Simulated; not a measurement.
# Li5O5In, r2SCAN: a self-consistent calculation at fixed positions

Program: an electronic-structure code (development build), plane waves with its own PAW datasets. The cell is a known structure type with other elements put in, then strained and with its atoms displaced. It was generated, and needn't be a real material.

## Input

Lengths are in Å, energies in eV and positions fractional. Keys for the starting density, mixing and convergence are left out.

```yaml
crystal:
  lattice:
    - [0.064726, 3.876934, 0.094312]
    - [4.91057, -1.859477, -0.065193]
    - [1.941275, -0.098913, -5.125694]
  atoms:
    - { symbol: Li, position: [0.328271, 0.597954, 0.871443] }
    - { symbol: Li, position: [0.724779, 0.355322, 0.155122] }
    - { symbol: O, position: [0.120665, 0.28003, 0.189429] }
    - { symbol: O, position: [0.883853, 0.691239, 0.796712] }
    - { symbol: In, position: [0.016088, 0.043994, 0.956133] }
    - { symbol: O, position: [0.131561, 0.323262, 0.67347] }
    - { symbol: O, position: [0.832486, 0.690933, 0.334405] }
    - { symbol: Li, position: [0.955873, 0.969031, 0.487432] }
    - { symbol: Li, position: [0.294144, 0.617382, 0.33995] }
    - { symbol: Li, position: [0.678608, 0.452325, 0.637547] }
    - { symbol: O, position: [0.443538, 0.941167, 0.041244] }
kpoints:
  mp_grid: { grid: [5, 4, 4], shift: [0.5, 0.0, 0.5] }
magnetization:
  spin_polarized: false
scf:
  occupations: { method: fermi_dirac, width: 0.0208 }
  lower_state_search: "off"
hamiltonian:
  pseudopotentials: { kind: paw }
  xc: r2scan
basis:
  ecutwfc: 500
```

## Result

- Free energy: -9481.1422 eV per cell, -861.9220 eV per atom (its zero depends on the PAW datasets)
- Energy extrapolated to zero smearing: -9481.1383 eV per cell
- Valence electrons: 58
- k-points at the start of the run: 40
- Spin: not polarised

Electrons near each atom are the smooth valence density's integral over a sphere (radii in Å: Li 1.40, O 0.95, In 1.40). The spheres may overlap, only waves up to 11 Å⁻¹ are summed, and the values aren't ionic charges.

| Atom | Electrons |
|---|---|
| Li 1 | 3.87 |
| Li 2 | 3.94 |
| O 3 | 5.77 |
| O 4 | 5.71 |
| In 5 | 12.99 |
| O 6 | 5.94 |
| O 7 | 5.66 |
| Li 8 | 4.51 |
| Li 9 | 4.22 |
| Li 10 | 4.89 |
| O 11 | 5.75 |

Long-wave Fourier components of the smooth valence density, as its integral over the cell times exp(-iG·r), in electrons:

| h k l | d, Å | Re | Im |
|---|---|---|---|
| 0 0 1 | 5.114 | 11.4 | 0.99 |
| 0 1 0 | 4.612 | 2.09 | 0.05 |
| 0 1 1 | 4.271 | 12.2 | -3.10 |
| 1 0 0 | 3.633 | 16.6 | -1.46 |
| 1 -1 0 | 3.510 | 12.6 | 2.42 |
| 1 -1 -1 | 3.176 | -1.61 | -1.09 |
| 1 0 1 | 3.104 | 1.17 | -0.36 |
| 0 1 -1 | 2.940 | 10.8 | -1.03 |
| 1 0 -1 | 2.838 | 0.46 | -6.86 |
| 0 1 2 | 2.681 | 1.68 | 1.87 |
| 1 -1 1 | 2.676 | -0.10 | 4.76 |
| 0 0 2 | 2.557 | -1.72 | 1.30 |
| 1 1 1 | 2.484 | 1.19 | -3.94 |
| 1 1 0 | 2.466 | -4.18 | -5.60 |

This state isn't known to be the ground state.
